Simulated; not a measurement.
# C6F2Be4B2, PBE: a self-consistent calculation at fixed positions

Program: an electronic-structure code (development build), plane waves with its own PAW datasets. The cell is a known structure type with other elements put in, at an estimated volume. It was generated, and needn't be a real material.

## Input

Lengths are in Å, energies in eV and positions fractional. Keys for the starting density, mixing and convergence are left out.

```yaml
crystal:
  lattice:
    - [3.852058, 2.224442, 0.0]
    - [3.852058, -2.224442, 0.0]
    - [2.560639, 0.0, -8.333855]
  atoms:
    - { symbol: C, position: [0.0608, 0.9392, 0.25] }
    - { symbol: C, position: [0.9392, 0.0608, 0.75] }
    - { symbol: F, position: [0.5, 0.0, 0.0] }
    - { symbol: F, position: [0.0, 0.5, 0.5] }
    - { symbol: Be, position: [0.4378, 0.9356, 0.1814] }
    - { symbol: Be, position: [0.0644, 0.5622, 0.3186] }
    - { symbol: Be, position: [0.5622, 0.0644, 0.8186] }
    - { symbol: Be, position: [0.9356, 0.4378, 0.6814] }
    - { symbol: B, position: [0.7503, 0.2497, 0.25] }
    - { symbol: B, position: [0.2497, 0.7503, 0.75] }
    - { symbol: C, position: [0.5602, 0.7486, 0.7522] }
    - { symbol: C, position: [0.2514, 0.4398, 0.7478] }
    - { symbol: C, position: [0.4398, 0.2514, 0.2478] }
    - { symbol: C, position: [0.7486, 0.5602, 0.2522] }
kpoints:
  mp_grid: { grid: [5, 5, 2], shift: [0.0, 0.0, 0.5] }
magnetization:
  spin_polarized: false
scf:
  occupations: { method: gaussian, width: 0.0716 }
  lower_state_search: "off"
hamiltonian:
  pseudopotentials: { kind: paw }
  xc: pbe
basis:
  ecutwfc: 420
```

## Result

- Free energy: -3786.1141 eV per cell, -270.4367 eV per atom (its zero depends on the PAW datasets)
- Energy extrapolated to zero smearing: -3786.1060 eV per cell
- Valence electrons: 52
- k-points at the start of the run: 15
- Spin: not polarised

Electrons near each atom are the smooth valence density's integral over a sphere (radii in Å: C 1.06, F 0.96, Be 1.31, B 1.15). The spheres may overlap, only waves up to 11 Å⁻¹ are summed, and the values aren't ionic charges.

| Atom | Electrons |
|---|---|
| C 1 | 4.07 |
| C 2 | 4.07 |
| F 3 | 6.82 |
| F 4 | 6.82 |
| Be 5 | 4.77 |
| Be 6 | 4.77 |
| Be 7 | 4.77 |
| Be 8 | 4.77 |
| B 9 | 4.80 |
| B 10 | 4.80 |
| C 11 | 4.03 |
| C 12 | 4.03 |
| C 13 | 4.03 |
| C 14 | 4.03 |

Long-wave Fourier components of the smooth valence density, as its integral over the cell times exp(-iG·r), in electrons:

| h k l | d, Å | Re | Im |
|---|---|---|---|
| 0 0 2 | 4.167 | -13.0 | 0.00 |
| 0 1 0 | 3.808 | -0.04 | 0.00 |
| 1 0 0 | 3.808 | -0.04 | 0.00 |
| 1 1 0 | 3.682 | -9.28 | 0.00 |
| 0 1 1 | 3.681 | 9.61 | 0.00 |
| 1 0 1 | 3.681 | -9.61 | 0.00 |
| 0 1 -1 | 3.280 | 16.0 | 0.00 |
| 1 0 -1 | 3.280 | -16.0 | 0.00 |
| 1 1 2 | 3.278 | -16.0 | 0.00 |
| 0 1 2 | 3.051 | -0.14 | 0.00 |
| 1 0 2 | 3.051 | -0.14 | 0.00 |
| 0 1 -2 | 2.620 | 0.18 | 0.00 |
| 1 0 -2 | 2.620 | 0.18 | 0.00 |
| 1 1 -2 | 2.428 | -11.1 | 0.00 |

This state isn't known to be the ground state.
